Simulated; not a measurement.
# Si4Tm4, r2SCAN: a self-consistent calculation at fixed positions

Program: an electronic-structure code (development build), plane waves with its own PAW datasets. The cell is a known structure type with other elements put in, at an estimated volume. It was generated, and needn't be a real material.

## Input

Lengths are in Å, energies in eV and positions fractional. Keys for the starting density, mixing and convergence are left out.

```yaml
crystal:
  lattice:
    - [7.98804701, 0.0, 0.0]
    - [0.0, 3.87369404, 0.0]
    - [0.0, 0.0, 5.76673903]
  atoms:
    - { symbol: Si, position: [0.028, 0.25, 0.611] }
    - { symbol: Si, position: [0.472, 0.75, 0.111] }
    - { symbol: Si, position: [0.528, 0.25, 0.889] }
    - { symbol: Si, position: [0.972, 0.75, 0.389] }
    - { symbol: Tm, position: [0.18, 0.25, 0.125] }
    - { symbol: Tm, position: [0.32, 0.75, 0.625] }
    - { symbol: Tm, position: [0.68, 0.25, 0.375] }
    - { symbol: Tm, position: [0.82, 0.75, 0.875] }
kpoints:
  mp_grid: { grid: [3, 5, 3], shift: [0.0, 0.5, 0.0] }
magnetization:
  spin_polarized: false
scf:
  occupations: { method: gaussian, width: 0.0402 }
  lower_state_search: standard
hamiltonian:
  pseudopotentials: { kind: paw }
  xc: r2scan
basis:
  ecutwfc: 500
```

## Result

- Free energy: -54249.1437 eV per cell, -6781.1430 eV per atom (its zero depends on the PAW datasets)
- Energy extrapolated to zero smearing: -54249.1018 eV per cell
- Valence electrons: 108
- k-points at the start of the run: 12
- Spin: not polarised

Electrons near each atom are the smooth valence density's integral over a sphere (radii in Å: Si 1.40, Tm 1.40). The spheres may overlap, only waves up to 11 Å⁻¹ are summed, and the values aren't ionic charges.

| Atom | Electrons |
|---|---|
| Si 1 | 3.54 |
| Si 2 | 3.54 |
| Si 3 | 3.54 |
| Si 4 | 3.54 |
| Tm 5 | 20.91 |
| Tm 6 | 20.91 |
| Tm 7 | 20.91 |
| Tm 8 | 20.91 |

Long-wave Fourier components of the smooth valence density, as the integral over the cell of the density times exp(-iG·r), in electrons:

| h k l | d, Å | Re | Im |
|---|---|---|---|
| 1 0 1 | 4.676 | 15.7 | 0.00 |
| 1 0 -1 | 4.676 | 15.7 | 0.00 |
| 2 0 0 | 3.994 | -38.8 | 0.00 |
| 2 0 1 | 3.283 | -35.0 | 0.00 |
| 2 0 -1 | 3.283 | 35.0 | 0.00 |
| 0 1 1 | 3.216 | -42.7 | 0.00 |
| 0 1 -1 | 3.216 | 42.7 | 0.00 |
| 1 1 1 | 2.983 | -39.6 | 0.00 |
| 1 1 -1 | 2.983 | -39.6 | 0.00 |
| 1 -1 1 | 2.983 | 39.6 | 0.00 |
| 1 -1 -1 | 2.983 | 39.6 | 0.00 |
| 0 0 2 | 2.883 | 0.46 | 0.00 |
| 2 1 0 | 2.781 | -47.7 | 0.00 |
| 2 -1 0 | 2.781 | 47.7 | 0.00 |

This state isn't known to be the ground state. Spin polarisation was switched off, and a magnetic state may lie much lower.
